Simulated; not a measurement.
# AuGd, a composed functional: a self-consistent calculation at fixed positions

Program: an electronic-structure code (development build), plane waves with its own PAW datasets. The cell is strained, with displaced atoms. It was generated, and needn't be a real material.

## Input

Lengths are in Å, energies in eV and positions fractional. Keys for the starting density, mixing and convergence are left out.

```yaml
crystal:
  lattice:
    - [3.652274, -0.000908, 0.058367]
    - [-0.000908, 3.689359, 0.074511]
    - [0.058367, 0.074511, 3.571051]
  atoms:
    - { symbol: Au, position: [0.011608, 0.962302, 0.072665] }
    - { symbol: Gd, position: [0.492403, 0.468953, 0.562181], spin: 7.0 }
kpoints:
  mp_grid: { grid: [3, 3, 3], shift: [0, 0, 0] }
magnetization:
  spin_polarized: true
scf:
  occupations: { method: fermi_dirac }
hamiltonian:
  pseudopotentials: { kind: paw }
  xc:
    exchange: pbe
    correlation: pbe
    exx: { coeff: 0.311, omega: 0.122 }
basis:
  ecutwfc: 420
```

## Result

The hybrid ran on the mesh above. Its free energy and density were then corrected to a 5×5×5 mesh, by adding the change that a PBE run showed between the two meshes.

- Free energy: -22490.1430 eV per cell, -11245.0715 eV per atom (its zero depends on the PAW datasets)
- Valence electrons: 37
- k-points at the start of the run: 14
- Spin: collinear
- Total spin moment of the cell: about 8.1 μB

Electrons near each atom are the smooth valence density's integral over a sphere (radii in Å: Au 1.40, Gd 1.40). The spheres may overlap, only waves up to 11 Å⁻¹ are summed, and the values aren't ionic charges. The spin moments are the program's own, from other spheres that don't overlap.

| Atom | Electrons | Spin moment, μB |
|---|---|---|
| Au 1 | 17.92 | 0.22 |
| Gd 2 | 15.63 | 7.54 |

Long-wave Fourier components of the smooth valence density, as the integral over the cell of the density times exp(-iG·r), in electrons:

| h k l | d, Å | Re | Im |
|---|---|---|---|
| 0 1 0 | 3.687 | 1.51 | 0.89 |
| 1 0 0 | 3.651 | 1.62 | -1.58 |
| 0 0 1 | 3.567 | 1.14 | -1.43 |
| 0 1 1 | 2.618 | 18.9 | -4.00 |
| 1 -1 0 | 2.596 | 18.6 | -4.42 |
| 1 0 1 | 2.594 | 17.2 | -8.14 |
| 1 1 0 | 2.592 | 18.7 | 3.81 |
| 0 1 -1 | 2.513 | 14.8 | 11.1 |
| 1 0 -1 | 2.511 | 16.9 | 7.34 |
| 1 1 1 | 2.151 | 0.31 | -1.19 |
| 1 -1 -1 | 2.105 | 0.65 | -0.59 |
| 1 -1 1 | 2.093 | -0.60 | -1.62 |
| 1 1 -1 | 2.047 | 0.43 | 0.20 |
| 0 2 0 | 1.843 | 10.7 | 4.94 |

This state isn't known to be the ground state. The atoms' spin moments are those before the correction to the finer mesh.
